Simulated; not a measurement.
# K8Yb4, PBE: a self-consistent calculation at fixed positions

Program: an electronic-structure code (development build), plane waves with its own PAW datasets. The cell is disordered. It was generated, and needn't be a real material.

## Input

Lengths are in Å, energies in eV and positions fractional. Keys for the starting density, mixing and convergence are left out.

```yaml
crystal:
  lattice:
    - [6.948946, 1.32776, -0.652632]
    - [0.292449, 7.973354, 1.077935]
    - [-0.875755, 0.458201, 7.616692]
  atoms:
    - { symbol: K, position: [0.815865, 0.981822, 0.388816] }
    - { symbol: K, position: [0.982307, 0.326027, 0.199595] }
    - { symbol: K, position: [0.282543, 0.000368, 0.541212] }
    - { symbol: K, position: [0.314673, 0.993887, 0.116638] }
    - { symbol: K, position: [0.728807, 0.747955, 0.078893] }
    - { symbol: K, position: [0.018514, 0.300554, 0.775002] }
    - { symbol: K, position: [0.474057, 0.349311, 0.155511] }
    - { symbol: K, position: [0.187338, 0.650911, 0.331777] }
    - { symbol: Yb, position: [0.686125, 0.078013, 0.749217] }
    - { symbol: Yb, position: [0.067983, 0.668811, 0.86602] }
    - { symbol: Yb, position: [0.665209, 0.543989, 0.449496] }
    - { symbol: Yb, position: [0.481008, 0.599214, 0.774852] }
kpoints:
  mp_grid: { grid: [3, 3, 3], shift: [0.0, 0.0, 0.0] }
magnetization:
  spin_polarized: false
scf:
  occupations: { method: fermi_dirac }
  lower_state_search: "off"
hamiltonian:
  pseudopotentials: { kind: paw }
  xc: pbe
basis:
  ecutwfc: 420
```

## Result

- Free energy: -67471.2638 eV per cell, -5622.6053 eV per atom (its zero depends on the PAW datasets)
- Energy extrapolated to zero smearing: -67470.9784 eV per cell
- Valence electrons: 168
- k-points at the start of the run: 14
- Spin: not polarised

Electrons near each atom are the smooth valence density's integral over a sphere (radii in Å: K 1.40, Yb 1.40). The spheres may overlap, only waves up to 11 Å⁻¹ are summed, and the values aren't ionic charges.

| Atom | Electrons |
|---|---|
| K 1 | 7.92 |
| K 2 | 7.93 |
| K 3 | 7.92 |
| K 4 | 7.90 |
| K 5 | 8.00 |
| K 6 | 7.94 |
| K 7 | 7.95 |
| K 8 | 7.94 |
| Yb 9 | 22.02 |
| Yb 10 | 22.08 |
| Yb 11 | 22.11 |
| Yb 12 | 22.10 |

Long-wave Fourier components of the smooth valence density, as its integral over the cell times exp(-iG·r), in electrons:

| h k l | d, Å | Re | Im |
|---|---|---|---|
| 0 1 0 | 7.650 | -22.6 | 22.7 |
| 0 0 1 | 7.324 | 0.40 | 28.6 |
| 1 0 0 | 6.746 | -13.4 | 19.0 |
| 0 1 1 | 6.056 | -8.45 | 6.41 |
| 1 1 0 | 5.848 | 16.4 | 2.71 |
| 1 0 -1 | 5.688 | 18.9 | -10.3 |
| 0 1 -1 | 4.757 | 9.71 | 4.46 |
| 1 1 -1 | 4.631 | 7.93 | 10.3 |
| 1 -1 0 | 4.523 | -3.42 | 3.42 |
| 1 1 1 | 4.511 | -31.8 | 36.4 |
| 1 -1 -1 | 4.502 | 8.07 | 21.7 |
| 1 0 1 | 4.457 | 8.68 | -23.7 |
| 0 2 0 | 3.825 | 21.9 | -48.3 |
| 0 2 1 | 3.778 | 9.95 | 5.61 |

This state isn't known to be the ground state.
